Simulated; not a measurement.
# Si3P3, r2SCAN: a self-consistent calculation at fixed positions

Program: an electronic-structure code (development build), plane waves with its own PAW datasets. The cell is a slab in vacuum. It was generated, and needn't be a real material.

## Input

Lengths are in Å, energies in eV and positions fractional. Keys for the starting density, mixing and convergence are left out.

```yaml
crystal:
  lattice:
    - [3.664328, 0.0, 0.0]
    - [1.858368, 3.141763, 0.0]
    - [0.0, 0.0, 20.184777]
  atoms:
    - { symbol: Si, position: [0.14972, 0.103203, 0.053658] }
    - { symbol: Si, position: [0.428977, 0.498288, 0.195099] }
    - { symbol: Si, position: [0.629755, 0.910898, 0.335594] }
    - { symbol: P, position: [0.44665, 0.512704, 0.081959] }
    - { symbol: P, position: [0.74953, 0.817835, 0.225432] }
    - { symbol: P, position: [0.973392, 0.215687, 0.367335] }
kpoints:
  mp_grid: { grid: [6, 6, 1], shift: [0.0, 0.0, 0.0] }
magnetization:
  spin_polarized: false
scf:
  occupations: { method: fermi_dirac }
  lower_state_search: "off"
hamiltonian:
  pseudopotentials: { kind: paw }
  xc: r2scan
basis:
  ecutwfc: 500
```

## Result

- Free energy: -4192.3437 eV per cell, -698.7239 eV per atom (its zero depends on the PAW datasets)
- Energy extrapolated to zero smearing: -4192.3174 eV per cell
- Valence electrons: 27
- k-points at the start of the run: 20
- Spin: not polarised

Electrons near each atom are the smooth valence density's integral over a sphere (radii in Å: Si 1.40, P 1.39). The spheres may overlap, only waves up to 11 Å⁻¹ are summed, and the values aren't ionic charges.

| Atom | Electrons |
|---|---|
| Si 1 | 3.82 |
| Si 2 | 3.93 |
| Si 3 | 3.87 |
| P 4 | 5.13 |
| P 5 | 5.13 |
| P 6 | 4.88 |

Long-wave Fourier components of the smooth valence density, as its integral over the cell times exp(-iG·r), in electrons:

| h k l | d, Å | Re | Im |
|---|---|---|---|
| 0 0 1 | 20.185 | 4.71 | -19.1 |
| 0 0 2 | 10.092 | -4.03 | -2.08 |
| 0 0 3 | 6.728 | 3.58 | -3.99 |
| 0 0 4 | 5.046 | -2.52 | -3.72 |
| 0 0 5 | 4.037 | 1.82 | -0.95 |
| 0 0 6 | 3.364 | -1.39 | -6.35 |
| 1 1 0 | 3.177 | 0.81 | -1.09 |
| 1 0 0 | 3.154 | -1.02 | 0.98 |
| 0 1 0 | 3.142 | 0.13 | -0.13 |
| 1 1 1 | 3.138 | 1.78 | 0.89 |
| 1 1 -1 | 3.138 | 1.85 | 0.39 |
| 1 0 1 | 3.116 | -0.43 | -1.14 |
| 1 0 -1 | 3.116 | -4.01 | -2.95 |
| 0 1 1 | 3.104 | -1.12 | 0.50 |

This state isn't known to be the ground state.
